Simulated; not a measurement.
# Li2S2O6Cl2, r2SCAN: a self-consistent calculation at fixed positions

Program: an electronic-structure code (development build), plane waves with its own PAW datasets. The cell is a known structure type with other elements put in, then strained and with its atoms displaced. It was generated, and needn't be a real material.

## Input

Lengths are in Å, energies in eV and positions fractional. Keys for the starting density, mixing and convergence are left out.

```yaml
crystal:
  lattice:
    - [4.589273, 4.170137, -0.04956]
    - [4.730689, -4.328627, -0.042786]
    - [0.053851, 0.004427, -5.385624]
  atoms:
    - { symbol: Li, position: [0.193342, 0.808148, 0.987565] }
    - { symbol: Li, position: [0.809828, 0.194611, 0.995332] }
    - { symbol: S, position: [0.284171, 0.283822, 0.729011] }
    - { symbol: S, position: [0.715066, 0.711515, 0.275354] }
    - { symbol: O, position: [0.530595, 0.218907, 0.778596] }
    - { symbol: O, position: [0.791023, 0.469984, 0.220459] }
    - { symbol: O, position: [0.468217, 0.782265, 0.220095] }
    - { symbol: O, position: [0.210834, 0.537295, 0.783494] }
    - { symbol: Cl, position: [0.278733, 0.272098, 0.416742] }
    - { symbol: Cl, position: [0.723517, 0.722706, 0.596186] }
    - { symbol: O, position: [0.133283, 0.131038, 0.826004] }
    - { symbol: O, position: [0.870849, 0.867219, 0.16469] }
kpoints:
  mp_grid: { grid: [3, 3, 4], shift: [0.5, 0.5, 0.5] }
magnetization:
  spin_polarized: false
scf:
  occupations: { method: fermi_dirac }
  lower_state_search: "off"
hamiltonian:
  pseudopotentials: { kind: paw }
  xc: r2scan
basis:
  ecutwfc: 500
```

## Result

- Free energy: -7797.6748 eV per cell, -649.8062 eV per atom (its zero depends on the PAW datasets)
- Energy extrapolated to zero smearing: -7797.6748 eV per cell
- Valence electrons: 68
- k-points at the start of the run: 18
- Spin: not polarised

Electrons near each atom are the smooth valence density's integral over a sphere (radii in Å: Li 1.40, S 1.32, O 0.95, Cl 1.28). The spheres may overlap, only waves up to 11 Å⁻¹ are summed, and the values aren't ionic charges.

| Atom | Electrons |
|---|---|
| Li 1 | 2.67 |
| Li 2 | 2.61 |
| S 3 | 8.51 |
| S 4 | 8.26 |
| O 5 | 5.79 |
| O 6 | 5.74 |
| O 7 | 5.77 |
| O 8 | 5.67 |
| Cl 9 | 6.75 |
| Cl 10 | 6.66 |
| O 11 | 5.90 |
| O 12 | 5.82 |

Long-wave Fourier components of the smooth valence density, as its integral over the cell times exp(-iG·r), in electrons:

| h k l | d, Å | Re | Im |
|---|---|---|---|
| 0 1 0 | 6.385 | -3.54 | 0.25 |
| 1 0 0 | 6.174 | -2.94 | -0.17 |
| 0 0 1 | 5.385 | 3.57 | 0.78 |
| 1 1 0 | 4.657 | -13.6 | -0.21 |
| 1 -1 0 | 4.248 | 15.1 | -0.59 |
| 0 1 1 | 4.141 | 20.9 | 0.65 |
| 0 1 -1 | 4.092 | -11.5 | 0.27 |
| 1 0 1 | 4.088 | 21.4 | 0.10 |
| 1 0 -1 | 4.029 | -11.1 | 0.12 |
| 1 1 1 | 3.558 | -0.86 | 0.41 |
| 1 1 -1 | 3.488 | 22.5 | 0.26 |
| 1 -1 1 | 3.338 | -7.06 | 0.42 |
| 1 -1 -1 | 3.332 | -7.45 | 0.01 |
| 0 2 0 | 3.192 | -15.0 | -0.66 |

This state isn't known to be the ground state.
